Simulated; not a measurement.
# BaEr2NiO5, LDA +U: a self-consistent calculation at fixed positions

Program: an electronic-structure code (development build), plane waves with its own PAW datasets. The cell matches entry 1008460 of the Crystallography Open Database, at 0.977 times its volume per atom.

## Input

Lengths are in Å, energies in eV and positions fractional. Keys for the starting density, mixing and convergence are left out.

```yaml
crystal:
  lattice:
    - [-1.86250743, 2.84984821, 5.60716888]
    - [1.86250743, -2.84984821, 5.60716888]
    - [1.86250743, 2.84984821, -5.60716888]
  atoms:
    - { symbol: Ba, position: [0.5, 0.0, 0.5] }
    - { symbol: Er, position: [0.2028, 0.2028, 0.0], spin: 2.25 }
    - { symbol: Er, position: [0.7972, 0.7972, 0.0], spin: 2.25 }
    - { symbol: Ni, position: [0.0, 0.5, 0.5], spin: 1.5 }
    - { symbol: O, position: [0.3905, 0.6487, 0.7418] }
    - { symbol: O, position: [0.9069, 0.6487, 0.2582] }
    - { symbol: O, position: [0.6095, 0.3513, 0.2582] }
    - { symbol: O, position: [0.0931, 0.3513, 0.7418] }
    - { symbol: O, position: [0.0, 0.0, 0.0] }
kpoints:
  mp_grid: { grid: [4, 5, 6], shift: [0.5, 0.5, 0.0] }
magnetization:
  spin_polarized: true
scf:
  occupations: { method: fermi_dirac, width: 0.0305 }
hamiltonian:
  pseudopotentials: { kind: paw }
  xc: lda
  hubbard:
    projectors: all-electron-ortho-atomic
    sites:
      - { species: Er, l: f, u_eff: 4.03 }
      - { species: Ni, l: d, u_eff: 4.48 }
total_charge: -1
basis:
  ecutwfc: 420
```

## Result

- Free energy: -38048.9579 eV per cell, -4227.6620 eV per atom (its zero depends on the PAW datasets)
- Energy extrapolated to zero smearing: -38048.9449 eV per cell
- Valence electrons: 103
- k-points at the start of the run: 60
- Spin: collinear
- Total spin moment of the cell: about 7.0 μB

Electrons near each atom are the smooth valence density's integral over a sphere (radii in Å: Ba 1.40, Er 1.40, Ni 1.38, O 0.95). The spheres may overlap, only waves up to 11 Å⁻¹ are summed, and the values aren't ionic charges. The spin moments are the program's own, from other spheres that don't overlap.

| Atom | Electrons | Spin moment, μB |
|---|---|---|
| Ba 1 | 7.44 | -0.01 |
| Er 2 | 20.28 | 2.62 |
| Er 3 | 20.28 | 2.62 |
| Ni 4 | 18.28 | 1.39 |
| O 5 | 5.68 | 0.06 |
| O 6 | 5.68 | 0.06 |
| O 7 | 5.68 | 0.06 |
| O 8 | 5.68 | 0.06 |
| O 9 | 5.83 | 0.07 |

Long-wave Fourier components of the smooth valence density, as its integral over the cell times exp(-iG·r), in electrons:

| h k l | d, Å | Re | Im |
|---|---|---|---|
| 1 1 -1 | 5.607 | -9.12 | 0.00 |
| 0 1 -1 | 5.081 | 26.5 | 0.00 |
| 1 0 0 | 5.081 | 26.5 | 0.00 |
| 0 1 0 | 3.535 | -7.55 | 0.00 |
| 1 0 -1 | 3.535 | -7.52 | 0.00 |
| 1 2 -2 | 3.126 | -9.36 | 0.00 |
| 2 1 -1 | 3.126 | -9.36 | 0.00 |
| 0 0 1 | 3.118 | 16.2 | 0.00 |
| 1 -1 0 | 3.118 | 16.2 | 0.00 |
| 1 -1 1 | 2.850 | 31.3 | 0.00 |
| 2 2 -2 | 2.804 | 16.5 | 0.00 |
| 0 2 -1 | 2.725 | -33.8 | 0.00 |
| 1 1 0 | 2.725 | -33.8 | 0.00 |
| 1 1 -2 | 2.725 | -33.8 | 0.00 |

This state isn't known to be the ground state. An open f shell has many self-consistent states, and a run often ends in a higher one.
